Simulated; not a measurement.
# Fe2B2O5, PBEsol: a self-consistent calculation at fixed positions

Program: an electronic-structure code (development build), plane waves with its own PAW datasets. The cell is a crystal's, with a point defect. It was generated, and needn't be a real material.

## Input

Lengths are in Å, energies in eV and positions fractional. Keys for the starting density, mixing and convergence are left out.

```yaml
crystal:
  lattice:
    - [4.511762, 0.010347, 0.149896]
    - [-2.24692, 3.889639, -0.007045]
    - [0.15051, -2.514685, 4.65326]
  atoms:
    - { symbol: Fe, position: [0.005197, 0.002837, 0.994175] }
    - { symbol: Fe, position: [0.484424, 0.966904, 0.488674] }
    - { symbol: B, position: [0.249714, 0.507013, 0.755232] }
    - { symbol: B, position: [0.781595, 0.496346, 0.248506] }
    - { symbol: O, position: [0.290687, 0.81388, 0.754542] }
    - { symbol: O, position: [0.929038, 0.162693, 0.734478] }
    - { symbol: O, position: [0.47187, 0.495184, 0.239872] }
    - { symbol: O, position: [0.740369, 0.218033, 0.275345] }
    - { symbol: O, position: [0.026697, 0.773132, 0.254547] }
kpoints:
  mp_grid: { grid: [5, 5, 4], shift: [0.5, 0.0, 0.0] }
magnetization:
  spin_polarized: false
scf:
  occupations: { method: fermi_dirac, width: 0.0741 }
  lower_state_search: "off"
hamiltonian:
  pseudopotentials: { kind: paw }
  xc: pbesol
basis:
  ecutwfc: 420
```

## Result

- Free energy: -12003.6450 eV per cell, -1333.7383 eV per atom (its zero depends on the PAW datasets)
- Energy extrapolated to zero smearing: -12003.5482 eV per cell
- Valence electrons: 68
- k-points at the start of the run: 51
- Spin: not polarised

Electrons near each atom are the smooth valence density's integral over a sphere (radii in Å: Fe 1.40, B 1.15, O 0.95). The spheres may overlap, only waves up to 11 Å⁻¹ are summed, and the values aren't ionic charges.

| Atom | Electrons |
|---|---|
| Fe 1 | 15.91 |
| Fe 2 | 16.49 |
| B 3 | 4.21 |
| B 4 | 7.02 |
| O 5 | 5.95 |
| O 6 | 5.76 |
| O 7 | 5.81 |
| O 8 | 6.01 |
| O 9 | 6.06 |

Long-wave Fourier components of the smooth valence density, as its integral over the cell times exp(-iG·r), in electrons:

| h k l | d, Å | Re | Im |
|---|---|---|---|
| 0 0 1 | 4.689 | -0.92 | -5.85 |
| 1 0 0 | 3.836 | 3.32 | -1.01 |
| 0 1 -1 | 3.719 | -0.17 | -8.97 |
| 1 -1 0 | 3.715 | -4.76 | 1.82 |
| 1 -1 1 | 3.466 | 14.9 | -4.43 |
| 0 1 0 | 3.457 | 22.3 | 2.54 |
| 1 0 -1 | 3.310 | 14.7 | -4.56 |
| 1 0 1 | 2.716 | 27.4 | 3.47 |
| 0 1 -2 | 2.566 | 21.3 | -1.19 |
| 1 -1 -1 | 2.559 | 29.1 | 0.52 |
| 0 0 2 | 2.344 | -0.35 | 2.55 |
| 1 -1 2 | 2.325 | 4.18 | -1.85 |
| 0 1 1 | 2.319 | -0.48 | 4.04 |
| 2 -1 0 | 2.252 | 14.9 | -2.21 |

This state isn't known to be the ground state.
